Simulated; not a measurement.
# In2Y2Au2, PBE: a self-consistent calculation at fixed positions

Program: an electronic-structure code (development build), plane waves with its own PAW datasets. The cell is a known structure type with other elements put in, then strained and with its atoms displaced. It was generated, and needn't be a real material.

## Input

Lengths are in Å, energies in eV and positions fractional. Keys for the starting density, mixing and convergence are left out.

```yaml
crystal:
  lattice:
    - [2.222255, 4.007147, -0.162446]
    - [-2.352983, 4.082623, -0.189717]
    - [0.043373, -0.323375, 7.46168]
  atoms:
    - { symbol: In, position: [0.632272, 0.717467, 0.471077] }
    - { symbol: In, position: [0.328453, 0.267059, 0.981198] }
    - { symbol: "Y", position: [0.972727, 0.981088, 0.286696] }
    - { symbol: "Y", position: [0.949338, 0.02823, 0.752968] }
    - { symbol: Au, position: [0.651536, 0.631291, 0.045376] }
    - { symbol: Au, position: [0.352183, 0.371726, 0.576316] }
kpoints:
  mp_grid: { grid: [5, 5, 3], shift: [0.0, 0.0, 0.0] }
magnetization:
  spin_polarized: false
scf:
  occupations: { method: fermi_dirac }
  lower_state_search: "off"
hamiltonian:
  pseudopotentials: { kind: paw }
  xc: pbe
basis:
  ecutwfc: 420
```

## Result

- Free energy: -45194.7660 eV per cell, -7532.4610 eV per atom (its zero depends on the PAW datasets)
- Energy extrapolated to zero smearing: -45194.6996 eV per cell
- Valence electrons: 86
- k-points at the start of the run: 38
- Spin: not polarised

Electrons near each atom are the smooth valence density's integral over a sphere (radii in Å: In 1.40, Y 1.40, Au 1.40). The spheres may overlap, only waves up to 11 Å⁻¹ are summed, and the values aren't ionic charges.

| Atom | Electrons |
|---|---|
| In 1 | 11.71 |
| In 2 | 11.67 |
| Y 3 | 8.85 |
| Y 4 | 8.95 |
| Au 5 | 17.93 |
| Au 6 | 18.00 |

Long-wave Fourier components of the smooth valence density, as its integral over the cell times exp(-iG·r), in electrons:

| h k l | d, Å | Re | Im |
|---|---|---|---|
| 0 0 1 | 7.440 | -0.61 | 2.67 |
| 0 1 0 | 4.034 | -8.95 | -0.34 |
| 1 1 0 | 4.032 | -5.04 | 0.77 |
| 1 0 0 | 3.925 | -14.2 | 2.22 |
| 0 0 2 | 3.720 | 24.2 | -10.3 |
| 1 1 -1 | 3.681 | 6.85 | -13.5 |
| 0 1 -1 | 3.626 | -12.8 | 2.25 |
| 1 0 -1 | 3.521 | -9.03 | 6.81 |
| 0 1 1 | 3.472 | 10.4 | -0.53 |
| 1 0 1 | 3.424 | 8.98 | 4.76 |
| 1 1 1 | 3.423 | -14.4 | -12.4 |
| 1 1 -2 | 2.860 | -25.4 | -8.35 |
| 0 1 -2 | 2.808 | -18.5 | -9.61 |
| 1 0 -2 | 2.747 | -21.9 | -9.25 |

This state isn't known to be the ground state.
